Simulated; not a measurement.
# SnMnF6, PBE: a self-consistent calculation at fixed positions

Program: an electronic-structure code (development build), plane waves with its own PAW datasets. The cell is strained, with displaced atoms. It was generated, and needn't be a real material.

## Input

Lengths are in Å, energies in eV and positions fractional. Keys for the starting density, mixing and convergence are left out.

```yaml
crystal:
  lattice:
    - [2.725905, 4.707904, -0.009922]
    - [-2.72444, 4.707058, -0.043716]
    - [0.028945, -3.165293, 4.741554]
  atoms:
    - { symbol: Sn, position: [0.999354, 0.000819, 0.993185] }
    - { symbol: Mn, position: [0.488114, 0.495324, 0.502267] }
    - { symbol: F, position: [0.428505, 0.802262, 0.242591] }
    - { symbol: F, position: [0.009651, 0.426302, 0.252664] }
    - { symbol: F, position: [0.807461, 0.019346, 0.239664] }
    - { symbol: F, position: [0.57256, 0.190215, 0.756973] }
    - { symbol: F, position: [0.002513, 0.57371, 0.765404] }
    - { symbol: F, position: [0.174936, 0.986005, 0.728236] }
kpoints:
  mp_grid: { grid: [4, 4, 4], shift: [0.0, 0.0, 0.5] }
magnetization:
  spin_polarized: false
scf:
  occupations: { method: fermi_dirac }
  lower_state_search: "off"
hamiltonian:
  pseudopotentials: { kind: paw }
  xc: pbe
basis:
  ecutwfc: 420
```

## Result

- Free energy: -14769.5582 eV per cell, -1846.1948 eV per atom (its zero depends on the PAW datasets)
- Energy extrapolated to zero smearing: -14769.3784 eV per cell
- Valence electrons: 71
- k-points at the start of the run: 32
- Spin: not polarised

Electrons near each atom are the smooth valence density's integral over a sphere (radii in Å: Sn 1.40, Mn 1.40, F 0.96). The spheres may overlap, only waves up to 11 Å⁻¹ are summed, and the values aren't ionic charges.

| Atom | Electrons |
|---|---|
| Sn 1 | 12.37 |
| Mn 2 | 13.40 |
| F 3 | 6.63 |
| F 4 | 6.64 |
| F 5 | 6.65 |
| F 6 | 6.65 |
| F 7 | 6.65 |
| F 8 | 6.63 |

Long-wave Fourier components of the smooth valence density, as its integral over the cell times exp(-iG·r), in electrons:

| h k l | d, Å | Re | Im |
|---|---|---|---|
| 0 0 1 | 4.723 | -1.20 | 0.53 |
| 1 0 0 | 4.483 | 4.51 | -1.03 |
| 1 1 -1 | 4.482 | 4.60 | -0.84 |
| 0 1 0 | 4.453 | 3.74 | -0.50 |
| 0 1 -1 | 3.956 | 15.7 | 0.00 |
| 1 0 -1 | 3.918 | 15.3 | 1.17 |
| 1 1 0 | 3.900 | 17.2 | 1.90 |
| 1 1 -2 | 2.846 | 22.7 | 2.16 |
| 1 0 1 | 2.840 | 22.1 | 2.44 |
| 0 1 1 | 2.810 | 20.9 | 0.85 |
| 1 -1 0 | 2.725 | 3.67 | 1.29 |
| 2 1 -1 | 2.720 | 3.62 | 1.42 |
| 1 2 -1 | 2.719 | 3.61 | 1.73 |
| 0 1 -2 | 2.447 | -7.03 | 1.85 |

This state isn't known to be the ground state.
